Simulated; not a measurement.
# Mn2Al2F10, PBE: a self-consistent calculation at fixed positions

Program: an electronic-structure code (development build), plane waves with its own PAW datasets. The cell is strained, with displaced atoms. It was generated, and needn't be a real material.

## Input

Lengths are in Å, energies in eV and positions fractional. Keys for the starting density, mixing and convergence are left out.

```yaml
crystal:
  lattice:
    - [3.472635, 0.030086, -0.012095]
    - [1.694954, -5.144603, -0.121027]
    - [0.032188, -0.22256, -9.480617]
  atoms:
    - { symbol: Mn, position: [0.518896, 0.989707, 0.005806] }
    - { symbol: Mn, position: [0.478887, 0.007096, 0.509163] }
    - { symbol: Al, position: [0.187734, 0.59219, 0.747194] }
    - { symbol: Al, position: [0.808792, 0.40201, 0.264808] }
    - { symbol: F, position: [0.384411, 0.324844, 0.878075] }
    - { symbol: F, position: [0.685347, 0.671728, 0.382632] }
    - { symbol: F, position: [0.696379, 0.647623, 0.1122] }
    - { symbol: F, position: [0.309063, 0.354918, 0.61196] }
    - { symbol: F, position: [0.061986, 0.838171, 0.880588] }
    - { symbol: F, position: [0.915213, 0.142003, 0.379021] }
    - { symbol: F, position: [0.980313, 0.13544, 0.127367] }
    - { symbol: F, position: [0.071968, 0.840378, 0.621828] }
    - { symbol: F, position: [0.717916, 0.622832, 0.747123] }
    - { symbol: F, position: [0.309172, 0.352223, 0.25245] }
kpoints:
  mp_grid: { grid: [5, 4, 2], shift: [0.5, 0.5, 0.5] }
magnetization:
  spin_polarized: false
scf:
  occupations: { method: fermi_dirac }
  lower_state_search: "off"
hamiltonian:
  pseudopotentials: { kind: paw }
  xc: pbe
basis:
  ecutwfc: 420
```

## Result

- Free energy: -16962.2460 eV per cell, -1211.5890 eV per atom (its zero depends on the PAW datasets)
- Energy extrapolated to zero smearing: -16961.9819 eV per cell
- Valence electrons: 106
- k-points at the start of the run: 20
- Spin: not polarised

Electrons near each atom are the smooth valence density's integral over a sphere (radii in Å: Mn 1.40, Al 1.40, F 0.96). The spheres may overlap, only waves up to 11 Å⁻¹ are summed, and the values aren't ionic charges.

| Atom | Electrons |
|---|---|
| Mn 1 | 14.06 |
| Mn 2 | 14.00 |
| Al 3 | 5.58 |
| Al 4 | 4.94 |
| F 5 | 6.75 |
| F 6 | 6.73 |
| F 7 | 6.74 |
| F 8 | 6.75 |
| F 9 | 6.74 |
| F 10 | 6.80 |
| F 11 | 6.72 |
| F 12 | 6.79 |
| F 13 | 6.89 |
| F 14 | 6.87 |

Long-wave Fourier components of the smooth valence density, as its integral over the cell times exp(-iG·r), in electrons:

| h k l | d, Å | Re | Im |
|---|---|---|---|
| 0 0 1 | 9.473 | -0.72 | 0.23 |
| 0 1 0 | 5.155 | 15.8 | 0.60 |
| 0 0 2 | 4.737 | 13.3 | -2.07 |
| 0 1 1 | 4.618 | -10.2 | -0.47 |
| 0 1 -1 | 4.443 | 11.0 | 2.85 |
| 0 1 2 | 3.570 | 30.7 | 0.78 |
| 0 1 -2 | 3.411 | 28.7 | 2.31 |
| 1 0 0 | 3.308 | -13.7 | 0.58 |
| 1 1 0 | 3.274 | -19.5 | 1.45 |
| 0 0 3 | 3.158 | 0.14 | 0.86 |
| 1 0 -1 | 3.130 | -9.33 | 3.85 |
| 1 0 1 | 3.115 | 7.97 | 1.64 |
| 1 1 1 | 3.115 | -12.0 | 1.59 |
| 1 1 -1 | 3.074 | 12.8 | -0.36 |

This state isn't known to be the ground state.
